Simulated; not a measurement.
# Ba3In2Cl2F5, a composed functional: a self-consistent calculation at fixed positions

Program: an electronic-structure code (development build), plane waves with its own PAW datasets. The cell is a known structure type with other elements put in, at an estimated volume. It was generated, and needn't be a real material.

## Input

Lengths are in Å, energies in eV and positions fractional. Keys for the starting density, mixing and convergence are left out.

```yaml
crystal:
  lattice:
    - [0.0, 4.313246, 0.0]
    - [4.313246, 0.0, 0.0]
    - [2.156623, 2.156623, -12.692097]
  atoms:
    - { symbol: Ba, position: [0.5, 0.5, 0.0] }
    - { symbol: Ba, position: [0.3386, 0.3386, 0.3228] }
    - { symbol: Ba, position: [0.6614, 0.6614, 0.6772] }
    - { symbol: In, position: [0.0822, 0.0822, 0.8356] }
    - { symbol: In, position: [0.9178, 0.9178, 0.1644] }
    - { symbol: Cl, position: [0.2053, 0.2053, 0.5894] }
    - { symbol: Cl, position: [0.7947, 0.7947, 0.4106] }
    - { symbol: F, position: [0.594, 0.094, 0.812] }
    - { symbol: F, position: [0.094, 0.594, 0.812] }
    - { symbol: F, position: [0.406, 0.906, 0.188] }
    - { symbol: F, position: [0.906, 0.406, 0.188] }
    - { symbol: F, position: [0.0, 0.0, 0.0] }
kpoints:
  mp_grid: { grid: [4, 4, 2], shift: [0.0, 0.0, 0.0] }
magnetization:
  spin_polarized: false
scf:
  occupations: { method: fermi_dirac }
  lower_state_search: "off"
hamiltonian:
  pseudopotentials: { kind: paw }
  xc: { exchange: r2scan, correlation: pbesol }
basis:
  ecutwfc: 500
```

## Result

- Free energy: -35407.9658 eV per cell, -2950.6638 eV per atom (its zero depends on the PAW datasets)
- Energy extrapolated to zero smearing: -35407.9110 eV per cell
- Valence electrons: 105
- k-points at the start of the run: 14
- Spin: not polarised

Electrons near each atom are the smooth valence density's integral over a sphere (radii in Å: Ba 1.40, In 1.40, Cl 1.28, F 0.96). The spheres may overlap, only waves up to 11 Å⁻¹ are summed, and the values aren't ionic charges.

| Atom | Electrons |
|---|---|
| Ba 1 | 7.44 |
| Ba 2 | 7.36 |
| Ba 3 | 7.36 |
| In 4 | 11.77 |
| In 5 | 11.77 |
| Cl 6 | 6.27 |
| Cl 7 | 6.27 |
| F 8 | 6.79 |
| F 9 | 6.79 |
| F 10 | 6.79 |
| F 11 | 6.79 |
| F 12 | 6.80 |

Long-wave Fourier components of the smooth valence density, as its integral over the cell times exp(-iG·r), in electrons:

| h k l | d, Å | Re | Im |
|---|---|---|---|
| 0 0 1 | 12.692 | 19.9 | 0.00 |
| 0 0 2 | 6.346 | -19.4 | 0.00 |
| 0 1 0 | 4.252 | 14.5 | 0.00 |
| 0 1 1 | 4.252 | 14.5 | 0.00 |
| 1 0 0 | 4.252 | 14.5 | 0.00 |
| 1 0 1 | 4.252 | 14.5 | 0.00 |
| 0 0 3 | 4.231 | -18.5 | 0.00 |
| 0 1 2 | 3.843 | 4.25 | 0.00 |
| 0 1 -1 | 3.843 | 4.25 | 0.00 |
| 1 0 2 | 3.843 | 4.25 | 0.00 |
| 1 0 -1 | 3.843 | 4.25 | 0.00 |
| 0 1 3 | 3.287 | -7.08 | 0.00 |
| 0 1 -2 | 3.287 | -7.08 | 0.00 |
| 1 0 3 | 3.287 | -7.08 | 0.00 |

This state isn't known to be the ground state.
